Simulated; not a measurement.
# In5Co3HoPr2Al, PBE: a self-consistent calculation at fixed positions

Program: an electronic-structure code (development build), plane waves with its own PAW datasets. The cell is a stack of two films. It was generated, and needn't be a real material.

## Input

Lengths are in Å, energies in eV and positions fractional. Keys for the starting density, mixing and convergence are left out.

```yaml
crystal:
  lattice:
    - [7.035078, 0.000642, 0.066056]
    - [-0.484062, 4.959631, -0.05559]
    - [0.071145, -0.07863, 7.698907]
  atoms:
    - { symbol: In, position: [0.107431, 0.586247, 0.123392] }
    - { symbol: In, position: [0.137178, 0.138593, 0.424065] }
    - { symbol: In, position: [0.486045, 0.593875, 0.150737] }
    - { symbol: In, position: [0.504277, 0.142303, 0.412086] }
    - { symbol: Co, position: [0.328402, 0.620654, 0.388504] }
    - { symbol: In, position: [0.843396, 0.091168, 0.154132] }
    - { symbol: Ho, position: [0.809804, 0.620599, 0.402428] }
    - { symbol: Co, position: [0.799215, 0.650867, 0.855368] }
    - { symbol: Co, position: [0.098891, 0.45414, 0.672179] }
    - { symbol: Pr, position: [0.202048, 0.033522, 0.827303] }
    - { symbol: Pr, position: [0.71439, 0.131809, 0.738203] }
    - { symbol: Al, position: [0.475474, 0.560042, 0.757303] }
kpoints:
  mp_grid: { grid: [3, 4, 3], shift: [0.5, 0.5, 0.5] }
magnetization:
  spin_polarized: false
scf:
  occupations: { method: fermi_dirac }
  lower_state_search: "off"
hamiltonian:
  pseudopotentials: { kind: paw }
  xc: pbe
basis:
  ecutwfc: 420
```

## Result

- Free energy: -69088.6205 eV per cell, -5757.3850 eV per atom (its zero depends on the PAW datasets)
- Energy extrapolated to zero smearing: -69087.8284 eV per cell
- Valence electrons: 166
- k-points at the start of the run: 18
- Spin: not polarised

Electrons near each atom are the smooth valence density's integral over a sphere (radii in Å: In 1.40, Co 1.39, Ho 1.40, Pr 1.40, Al 1.40). The spheres may overlap, only waves up to 11 Å⁻¹ are summed, and the values aren't ionic charges.

| Atom | Electrons |
|---|---|
| In 1 | 11.62 |
| In 2 | 11.69 |
| In 3 | 11.81 |
| In 4 | 11.67 |
| Co 5 | 16.87 |
| In 6 | 11.53 |
| Ho 7 | 19.01 |
| Co 8 | 16.48 |
| Co 9 | 16.56 |
| Pr 10 | 10.51 |
| Pr 11 | 10.59 |
| Al 12 | 2.12 |

Long-wave Fourier components of the smooth valence density, as its integral over the cell times exp(-iG·r), in electrons:

| h k l | d, Å | Re | Im |
|---|---|---|---|
| 0 0 1 | 7.697 | -19.9 | -10.1 |
| 1 0 0 | 7.001 | 15.7 | 2.35 |
| 1 0 1 | 5.222 | -0.85 | 26.3 |
| 1 0 -1 | 5.137 | 10.0 | -2.79 |
| 0 1 0 | 4.959 | -29.0 | 11.7 |
| 1 -1 0 | 4.245 | 1.59 | 5.94 |
| 0 1 -1 | 4.208 | -4.84 | 3.13 |
| 0 1 1 | 4.130 | 16.1 | 14.0 |
| 1 1 0 | 3.874 | -15.2 | 2.58 |
| 0 0 2 | 3.848 | -13.3 | 25.2 |
| 1 -1 1 | 3.761 | 14.4 | -3.54 |
| 1 -1 -1 | 3.675 | -6.02 | 5.84 |
| 2 0 0 | 3.501 | -21.7 | 2.02 |
| 1 1 -1 | 3.470 | 7.70 | 24.6 |

This state isn't known to be the ground state.
